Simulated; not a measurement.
# S4W2Fe2, a composed functional: a self-consistent calculation at fixed positions

Program: an electronic-structure code (development build), plane waves with its own PAW datasets. The cell is a known structure type with other elements put in, then strained and with its atoms displaced. It was generated, and needn't be a real material.

## Input

Lengths are in Å, energies in eV and positions fractional. Keys for the starting density, mixing and convergence are left out.

```yaml
crystal:
  lattice:
    - [0.008955, 0.001205, 4.781366]
    - [6.298835, -0.007218, 0.01178]
    - [3.138907, 5.262697, -2.383468]
  atoms:
    - { symbol: S, position: [0.033578, 0.253381, 0.009411] }
    - { symbol: S, position: [0.035043, 0.708286, 0.030231] }
    - { symbol: W, position: [0.359855, 0.676404, 0.661561] }
    - { symbol: W, position: [0.676156, 0.300021, 0.380354] }
    - { symbol: Fe, position: [0.226703, 0.984551, 0.018014] }
    - { symbol: Fe, position: [0.785667, 0.01496, 0.017094] }
    - { symbol: S, position: [0.653124, 0.829965, 0.322612] }
    - { symbol: S, position: [0.3567, 0.158743, 0.700344] }
kpoints:
  mp_grid: { grid: [4, 4, 4], shift: [0.0, 0.5, 0.0] }
magnetization:
  spin_polarized: false
scf:
  occupations: { method: fermi_dirac }
  lower_state_search: "off"
hamiltonian:
  pseudopotentials: { kind: paw }
  xc: { exchange: r2scan, correlation: pbe }
basis:
  ecutwfc: 500
```

## Result

- Free energy: -33370.2818 eV per cell, -4171.2852 eV per atom (its zero depends on the PAW datasets)
- Energy extrapolated to zero smearing: -33370.0494 eV per cell
- Valence electrons: 84
- k-points at the start of the run: 32
- Spin: not polarised

Electrons near each atom are the smooth valence density's integral over a sphere (radii in Å: S 1.32, W 1.40, Fe 1.40). The spheres may overlap, only waves up to 11 Å⁻¹ are summed, and the values aren't ionic charges.

| Atom | Electrons |
|---|---|
| S 1 | 6.10 |
| S 2 | 5.62 |
| W 3 | 11.71 |
| W 4 | 11.71 |
| Fe 5 | 17.55 |
| Fe 6 | 17.13 |
| S 7 | 5.58 |
| S 8 | 5.51 |

Long-wave Fourier components of the smooth valence density, as its integral over the cell times exp(-iG·r), in electrons:

| h k l | d, Å | Re | Im |
|---|---|---|---|
| 0 1 0 | 5.412 | 23.4 | -0.55 |
| 0 1 1 | 5.401 | 22.5 | -2.66 |
| 0 0 1 | 5.267 | 20.0 | -2.18 |
| 1 0 0 | 4.355 | -2.69 | -0.55 |
| 1 0 -1 | 4.353 | 2.98 | -0.67 |
| 1 1 0 | 3.815 | 16.8 | -0.89 |
| 1 -1 -1 | 3.801 | 12.7 | -0.79 |
| 0 2 1 | 3.149 | 38.2 | -2.94 |
| 1 1 -1 | 3.091 | -3.29 | -0.45 |
| 1 1 1 | 3.088 | 0.63 | 0.21 |
| 1 -1 0 | 3.085 | -4.72 | 1.58 |
| 1 -1 -2 | 3.080 | -6.12 | -0.23 |
| 0 1 -1 | 3.070 | 30.5 | 4.63 |
| 0 1 2 | 3.064 | 31.7 | -7.25 |

This state isn't known to be the ground state.
